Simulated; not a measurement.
# Si8Li4Ca4, PBE: a self-consistent calculation at fixed positions

Program: an electronic-structure code (development build), plane waves with its own PAW datasets. The cell is a slab in vacuum. It was generated, and needn't be a real material.

## Input

Lengths are in Å, energies in eV and positions fractional. Keys for the starting density, mixing and convergence are left out.

```yaml
crystal:
  lattice:
    - [7.916339, 0.0, 0.0]
    - [0.007781, 10.548036, 0.0]
    - [0.0, 0.0, 14.57161]
  atoms:
    - { symbol: Si, position: [0.210224, 0.571199, 0.065789] }
    - { symbol: Si, position: [0.28017, 0.063129, 0.180783] }
    - { symbol: Si, position: [0.740571, 0.932034, 0.064151] }
    - { symbol: Si, position: [0.770282, 0.435813, 0.202101] }
    - { symbol: Li, position: [0.993041, 0.382112, 0.067106] }
    - { symbol: Li, position: [0.517114, 0.887375, 0.194628] }
    - { symbol: Li, position: [0.498775, 0.095419, 0.069466] }
    - { symbol: Li, position: [0.010573, 0.611987, 0.191772] }
    - { symbol: Si, position: [0.666438, 0.32227, 0.069964] }
    - { symbol: Si, position: [0.839809, 0.829116, 0.189191] }
    - { symbol: Si, position: [0.175166, 0.168735, 0.060854] }
    - { symbol: Si, position: [0.324998, 0.675383, 0.184655] }
    - { symbol: Ca, position: [0.134695, 0.871504, 0.074114] }
    - { symbol: Ca, position: [0.359033, 0.352143, 0.189181] }
    - { symbol: Ca, position: [0.630178, 0.63884, 0.069628] }
    - { symbol: Ca, position: [0.866926, 0.139006, 0.189612] }
kpoints:
  mp_grid: { grid: [3, 2, 1], shift: [0.5, 0.0, 0.0] }
magnetization:
  spin_polarized: false
scf:
  occupations: { method: fermi_dirac }
  lower_state_search: "off"
hamiltonian:
  pseudopotentials: { kind: paw }
  xc: pbe
basis:
  ecutwfc: 420
```

## Result

- Free energy: -13168.9366 eV per cell, -823.0585 eV per atom (its zero depends on the PAW datasets)
- Energy extrapolated to zero smearing: -13168.7400 eV per cell
- Valence electrons: 84
- k-points at the start of the run: 4
- Spin: not polarised

Electrons near each atom are the smooth valence density's integral over a sphere (radii in Å: Si 1.40, Li 1.40, Ca 1.40). The spheres may overlap, only waves up to 11 Å⁻¹ are summed, and the values aren't ionic charges.

| Atom | Electrons |
|---|---|
| Si 1 | 3.20 |
| Si 2 | 3.30 |
| Si 3 | 3.21 |
| Si 4 | 3.06 |
| Li 5 | 2.70 |
| Li 6 | 2.71 |
| Li 7 | 2.80 |
| Li 8 | 2.78 |
| Si 9 | 3.08 |
| Si 10 | 3.21 |
| Si 11 | 3.21 |
| Si 12 | 3.22 |
| Ca 13 | 8.46 |
| Ca 14 | 8.37 |
| Ca 15 | 8.37 |
| Ca 16 | 8.38 |

Long-wave Fourier components of the smooth valence density, as its integral over the cell times exp(-iG·r), in electrons:

| h k l | d, Å | Re | Im |
|---|---|---|---|
| 0 0 1 | 14.572 | 51.6 | -54.4 |
| 0 1 0 | 10.548 | 1.42 | -0.33 |
| 0 1 1 | 8.544 | -1.88 | 2.35 |
| 0 1 -1 | 8.544 | 4.46 | 3.87 |
| 1 0 0 | 7.916 | 0.73 | -0.33 |
| 0 0 2 | 7.286 | -2.86 | -52.3 |
| 1 0 1 | 6.956 | 0.20 | -1.17 |
| 1 0 -1 | 6.956 | 0.45 | -0.13 |
| 1 1 0 | 6.334 | 7.06 | -0.31 |
| 1 -1 0 | 6.329 | 7.75 | -0.37 |
| 0 1 2 | 5.995 | 1.11 | 6.73 |
| 0 1 -2 | 5.995 | -0.21 | 9.64 |
| 1 1 1 | 5.809 | 6.55 | -7.37 |
| 1 1 -1 | 5.809 | 2.30 | 2.18 |

This state isn't known to be the ground state.
